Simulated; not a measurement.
# F4Ni2, r2SCAN +U: a self-consistent calculation at fixed positions

Program: an electronic-structure code (development build), plane waves with its own PAW datasets. The cell matches entry 2100984 of the Crystallography Open Database, at 1.024 times its volume per atom.

## Input

Lengths are in Å, energies in eV and positions fractional. Keys for the starting density, mixing and convergence are left out.

```yaml
crystal:
  lattice:
    - [4.68728812, 0.0, 0.0]
    - [0.0, 4.68728812, 0.0]
    - [0.0, 0.0, 3.10852779]
  atoms:
    - { symbol: F, position: [0.30369, 0.30369, 0.0] }
    - { symbol: F, position: [0.19631, 0.80369, 0.5] }
    - { symbol: F, position: [0.69631, 0.69631, 0.0] }
    - { symbol: F, position: [0.80369, 0.19631, 0.5] }
    - { symbol: Ni, position: [0.0, 0.0, 0.0], spin: 2.0 }
    - { symbol: Ni, position: [0.5, 0.5, 0.5], spin: -2.0 }
kpoints:
  mp_grid: { grid: [4, 4, 6], shift: [0.0, 0.0, 0.5] }
magnetization:
  spin_polarized: true
scf:
  occupations: { method: fermi_dirac, width: 0.1451 }
hamiltonian:
  pseudopotentials: { kind: paw }
  xc: r2scan
  hubbard:
    projectors: all-electron-ortho-atomic
    sites: [{ species: Ni, l: d, u_eff: 2.91 }]
basis:
  ecutwfc: 500
```

## Result

- Free energy: -14930.9138 eV per cell, -2488.4856 eV per atom (its zero depends on the PAW datasets)
- Energy extrapolated to zero smearing: -14930.9138 eV per cell
- Valence electrons: 64
- k-points at the start of the run: 21
- Spin: collinear
- Total spin moment of the cell: about 0.0 μB

Electrons near each atom are the smooth valence density's integral over a sphere (radii in Å: F 0.96, Ni 1.38). The spheres may overlap, only waves up to 11 Å⁻¹ are summed, and the values aren't ionic charges. The spin moments are the program's own, from other spheres that don't overlap.

| Atom | Electrons | Spin moment, μB |
|---|---|---|
| F 1 | 6.77 | -0.03 |
| F 2 | 6.77 | 0.03 |
| F 3 | 6.77 | -0.03 |
| F 4 | 6.77 | 0.03 |
| Ni 5 | 17.49 | 1.76 |
| Ni 6 | 17.49 | -1.76 |

Long-wave Fourier components of the smooth valence density, as its integral over the cell times exp(-iG·r), in electrons:

| h k l | d, Å | Re | Im |
|---|---|---|---|
| 1 1 0 | 3.314 | 30.3 | 0.00 |
| 1 -1 0 | 3.314 | 30.3 | 0.00 |
| 0 1 1 | 2.591 | 18.3 | 0.00 |
| 0 1 -1 | 2.591 | 18.3 | 0.00 |
| 1 0 1 | 2.591 | 18.3 | 0.00 |
| 1 0 -1 | 2.591 | 18.3 | 0.00 |
| 0 2 0 | 2.344 | 9.02 | 0.00 |
| 2 0 0 | 2.344 | 9.02 | 0.00 |
| 1 1 1 | 2.267 | -16.1 | 0.00 |
| 1 1 -1 | 2.267 | -16.1 | 0.00 |
| 1 -1 1 | 2.267 | 16.1 | 0.00 |
| 1 -1 -1 | 2.267 | 16.1 | 0.00 |
| 1 2 0 | 2.096 | 9.92 | 0.00 |
| 1 -2 0 | 2.096 | -9.92 | 0.00 |

This state isn't known to be the ground state.
